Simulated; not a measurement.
# Si2HoCr2, PBE: a self-consistent calculation at fixed positions

Program: an electronic-structure code (development build), plane waves with its own PAW datasets. The cell is disordered. It was generated, and needn't be a real material.

## Input

Lengths are in Å, energies in eV and positions fractional. Keys for the starting density, mixing and convergence are left out.

```yaml
crystal:
  lattice:
    - [3.460627, -0.410189, -0.044315]
    - [0.483085, 5.044033, -0.416116]
    - [0.23703, 0.112319, 4.792983]
  atoms:
    - { symbol: Si, position: [0.270837, 0.398538, 0.330794] }
    - { symbol: Si, position: [0.780742, 0.207186, 0.142073] }
    - { symbol: Ho, position: [0.294499, 0.074364, 0.733793] }
    - { symbol: Cr, position: [0.44969, 0.810775, 0.212259] }
    - { symbol: Cr, position: [0.968759, 0.578021, 0.881355] }
kpoints:
  mp_grid: { grid: [5, 4, 4], shift: [0.0, 0.0, 0.5] }
magnetization:
  spin_polarized: false
scf:
  occupations: { method: fermi_dirac }
  lower_state_search: "off"
hamiltonian:
  pseudopotentials: { kind: paw }
  xc: pbe
basis:
  ecutwfc: 420
```

## Result

- Free energy: -19340.4169 eV per cell, -3868.0834 eV per atom (its zero depends on the PAW datasets)
- Energy extrapolated to zero smearing: -19340.0615 eV per cell
- Valence electrons: 57
- k-points at the start of the run: 40
- Spin: not polarised

Electrons near each atom are the smooth valence density's integral over a sphere (radii in Å: Si 1.40, Ho 1.40, Cr 1.40). The spheres may overlap, only waves up to 11 Å⁻¹ are summed, and the values aren't ionic charges.

| Atom | Electrons |
|---|---|
| Si 1 | 3.95 |
| Si 2 | 4.08 |
| Ho 3 | 19.28 |
| Cr 4 | 13.53 |
| Cr 5 | 13.28 |

Long-wave Fourier components of the smooth valence density, as its integral over the cell times exp(-iG·r), in electrons:

| h k l | d, Å | Re | Im |
|---|---|---|---|
| 0 1 0 | 5.076 | 8.18 | 4.77 |
| 0 0 1 | 4.791 | 10.1 | 9.59 |
| 0 1 -1 | 3.580 | -17.1 | 1.79 |
| 1 0 0 | 3.482 | -3.74 | -15.6 |
| 0 1 1 | 3.395 | 4.51 | 10.1 |
| 1 -1 0 | 2.898 | -10.7 | -10.5 |
| 1 0 1 | 2.861 | 13.6 | 13.7 |
| 1 1 0 | 2.846 | -17.6 | -15.1 |
| 1 0 -1 | 2.774 | -3.44 | -7.66 |
| 1 -1 1 | 2.545 | 15.1 | 1.95 |
| 0 2 0 | 2.538 | 5.26 | -10.5 |
| 1 1 -1 | 2.450 | -4.14 | 13.2 |
| 1 1 1 | 2.443 | -4.94 | -12.2 |
| 1 -1 -1 | 2.419 | -27.4 | -4.08 |

This state isn't known to be the ground state.
